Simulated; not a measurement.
# I2Ca, r2SCAN: a self-consistent calculation at fixed positions

Program: an electronic-structure code (development build), plane waves with its own PAW datasets. The cell is a crystal's, with a point defect. It was generated, and needn't be a real material.

## Input

Lengths are in Å, energies in eV and positions fractional. Keys for the starting density, mixing and convergence are left out.

```yaml
crystal:
  lattice:
    - [2.164973, 3.811677, 0.041219]
    - [-2.32146, 3.902025, 0.023161]
    - [0.028055, 0.057747, 6.989083]
  atoms:
    - { symbol: I, position: [0.973312, 0.048906, 0.950203] }
    - { symbol: Ca, position: [0.384581, 0.274347, 0.270927] }
    - { symbol: I, position: [0.713736, 0.632219, 0.768285] }
kpoints:
  mp_grid: { grid: [5, 5, 3], shift: [0.5, 0.0, 0.0] }
magnetization:
  spin_polarized: false
scf:
  occupations: { method: methfessel_paxton, width: 0.1551 }
  lower_state_search: "off"
hamiltonian:
  pseudopotentials: { kind: paw }
  xc: r2scan
basis:
  ecutwfc: 500
```

## Result

- Free energy: -16876.7542 eV per cell, -5625.5847 eV per atom (its zero depends on the PAW datasets)
- Energy extrapolated to zero smearing: -16876.7556 eV per cell
- Valence electrons: 44
- k-points at the start of the run: 38
- Spin: not polarised

Electrons near each atom are the smooth valence density's integral over a sphere (radii in Å: I 1.40, Ca 1.40). The spheres may overlap, only waves up to 11 Å⁻¹ are summed, and the values aren't ionic charges.

| Atom | Electrons |
|---|---|
| I 1 | 15.21 |
| Ca 2 | 8.24 |
| I 3 | 15.23 |

Long-wave Fourier components of the smooth valence density, as its integral over the cell times exp(-iG·r), in electrons:

| h k l | d, Å | Re | Im |
|---|---|---|---|
| 0 0 1 | 6.988 | 15.2 | 11.5 |
| 0 1 0 | 3.946 | 2.39 | -1.16 |
| 1 1 0 | 3.854 | 1.54 | -6.11 |
| 1 0 0 | 3.809 | 4.27 | 9.43 |
| 0 0 2 | 3.494 | -7.80 | 10.4 |
| 0 1 1 | 3.438 | -3.75 | -5.03 |
| 0 1 -1 | 3.434 | 22.7 | 1.85 |
| 1 1 1 | 3.399 | 25.0 | -2.86 |
| 1 0 1 | 3.367 | -4.55 | 8.71 |
| 1 1 -1 | 3.351 | -4.42 | -3.39 |
| 1 0 -1 | 3.323 | 25.7 | -1.76 |
| 0 1 2 | 2.617 | 14.7 | -0.47 |
| 0 1 -2 | 2.614 | 12.2 | -7.23 |
| 1 1 2 | 2.611 | 15.9 | 5.22 |

This state isn't known to be the ground state.
